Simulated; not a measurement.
# F6MnCs2Na, a composed functional: a self-consistent calculation at fixed positions

Program: an electronic-structure code (development build), plane waves with its own PAW datasets. The cell is a known structure type with other elements put in, then strained and with its atoms displaced. It was generated, and needn't be a real material.

## Input

Lengths are in Å, energies in eV and positions fractional. Keys for the starting density, mixing and convergence are left out.

```yaml
crystal:
  lattice:
    - [0.002946, 6.049565, -0.003468]
    - [6.051489, 0.002946, -0.003642]
    - [3.029883, 3.028795, -4.438231]
  atoms:
    - { symbol: F, position: [0.203225, 0.229753, 0.530486] }
    - { symbol: F, position: [0.746715, 0.745035, 0.493072] }
    - { symbol: Mn, position: [0.967985, 0.98615, 0.018636] }
    - { symbol: Cs, position: [0.772281, 0.273677, 0.452936] }
    - { symbol: Cs, position: [0.257919, 0.713278, 0.530415] }
    - { symbol: F, position: [0.235495, 0.166131, 0.024669] }
    - { symbol: F, position: [0.191717, 0.759122, 0.046805] }
    - { symbol: F, position: [0.787721, 0.780563, 0.0056] }
    - { symbol: F, position: [0.79435, 0.253237, 0.951497] }
    - { symbol: Na, position: [0.532542, 0.527136, 0.964045] }
kpoints:
  mp_grid: { grid: [4, 4, 4], shift: [0.5, 0.5, 0.0] }
magnetization:
  spin_polarized: false
scf:
  occupations: { method: fermi_dirac }
  lower_state_search: "off"
hamiltonian:
  pseudopotentials: { kind: paw }
  xc: { exchange: { slater: 0.67, rpw86: 0.33 }, correlation: vwn5 }
basis:
  ecutwfc: 420
```

## Result

- Free energy: -21387.8701 eV per cell, -2138.7870 eV per atom (its zero depends on the PAW datasets)
- Energy extrapolated to zero smearing: -21387.6876 eV per cell
- Valence electrons: 84
- k-points at the start of the run: 32
- Spin: not polarised

Electrons near each atom are the smooth valence density's integral over a sphere (radii in Å: F 0.96, Mn 1.40, Cs 1.40, Na 1.40). The spheres may overlap, only waves up to 11 Å⁻¹ are summed, and the values aren't ionic charges.

| Atom | Electrons |
|---|---|
| F 1 | 6.65 |
| F 2 | 6.68 |
| Mn 3 | 15.42 |
| Cs 4 | 6.72 |
| Cs 5 | 6.71 |
| F 6 | 6.67 |
| F 7 | 6.69 |
| F 8 | 6.77 |
| F 9 | 6.70 |
| Na 10 | 8.39 |

Long-wave Fourier components of the smooth valence density, as its integral over the cell times exp(-iG·r), in electrons:

| h k l | d, Å | Re | Im |
|---|---|---|---|
| 0 1 1 | 5.002 | 13.1 | -0.77 |
| 1 0 1 | 5.000 | 8.50 | 0.48 |
| 0 1 0 | 4.996 | 8.14 | 3.04 |
| 1 0 0 | 4.995 | 13.3 | 4.24 |
| 0 0 1 | 4.435 | 21.3 | -0.47 |
| 1 1 1 | 4.280 | 22.9 | 3.12 |
| 1 -1 0 | 4.276 | 22.1 | -0.49 |
| 1 1 2 | 3.082 | 12.5 | 1.56 |
| 1 -1 -1 | 3.078 | 13.9 | -4.49 |
| 1 -1 1 | 3.078 | 10.7 | -3.81 |
| 1 1 0 | 3.077 | 12.7 | -3.28 |
| 0 2 1 | 3.026 | 15.0 | 0.24 |
| 2 0 1 | 3.025 | 12.3 | 5.03 |
| 0 1 2 | 2.658 | 11.1 | -3.06 |

This state isn't known to be the ground state.
